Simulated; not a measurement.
# ScPt, r2SCAN: a self-consistent calculation at fixed positions

Program: an electronic-structure code (development build), plane waves with its own PAW datasets. The cell is a known structure type with other elements put in, at an estimated volume. It was generated, and needn't be a real material.

## Input

Lengths are in Å, energies in eV and positions fractional. Keys for the starting density, mixing and convergence are left out.

```yaml
crystal:
  lattice:
    - [3.210296, 0.0, 0.0]
    - [0.0, 3.210296, 0.0]
    - [0.0, 0.0, 3.210296]
  atoms:
    - { symbol: Sc, position: [0.5, 0.5, 0.5] }
    - { symbol: Pt, position: [0.0, 0.0, 0.0] }
kpoints:
  mp_grid: { grid: [6, 6, 6], shift: [0.5, 0.5, 0.5] }
magnetization:
  spin_polarized: false
scf:
  occupations: { method: fermi_dirac }
  lower_state_search: "off"
hamiltonian:
  pseudopotentials: { kind: paw }
  xc: r2scan
basis:
  ecutwfc: 500
```

## Result

- Free energy: -14679.8313 eV per cell, -7339.9156 eV per atom (its zero depends on the PAW datasets)
- Energy extrapolated to zero smearing: -14679.7952 eV per cell
- Valence electrons: 29
- k-points at the start of the run: 10
- Spin: not polarised

Electrons near each atom are the smooth valence density's integral over a sphere (radii in Å: Sc 1.40, Pt 1.40). The spheres may overlap, only waves up to 11 Å⁻¹ are summed, and the values aren't ionic charges.

| Atom | Electrons |
|---|---|
| Sc 1 | 9.76 |
| Pt 2 | 17.19 |

Long-wave Fourier components of the smooth valence density, as its integral over the cell times exp(-iG·r), in electrons:

| h k l | d, Å | Re | Im |
|---|---|---|---|
| 0 0 1 | 3.210 | 4.93 | 0.00 |
| 0 1 0 | 3.210 | 4.93 | 0.00 |
| 1 0 0 | 3.210 | 4.93 | 0.00 |
| 0 1 1 | 2.270 | 12.6 | 0.00 |
| 0 1 -1 | 2.270 | 12.6 | 0.00 |
| 1 0 1 | 2.270 | 12.6 | 0.00 |
| 1 0 -1 | 2.270 | 12.6 | 0.00 |
| 1 1 0 | 2.270 | 12.6 | 0.00 |
| 1 -1 0 | 2.270 | 12.6 | 0.00 |
| 1 1 1 | 1.853 | 1.79 | 0.00 |
| 1 1 -1 | 1.853 | 1.79 | 0.00 |
| 1 -1 1 | 1.853 | 1.79 | 0.00 |
| 1 -1 -1 | 1.853 | 1.79 | 0.00 |
| 0 0 2 | 1.605 | 6.73 | 0.00 |

This state isn't known to be the ground state.
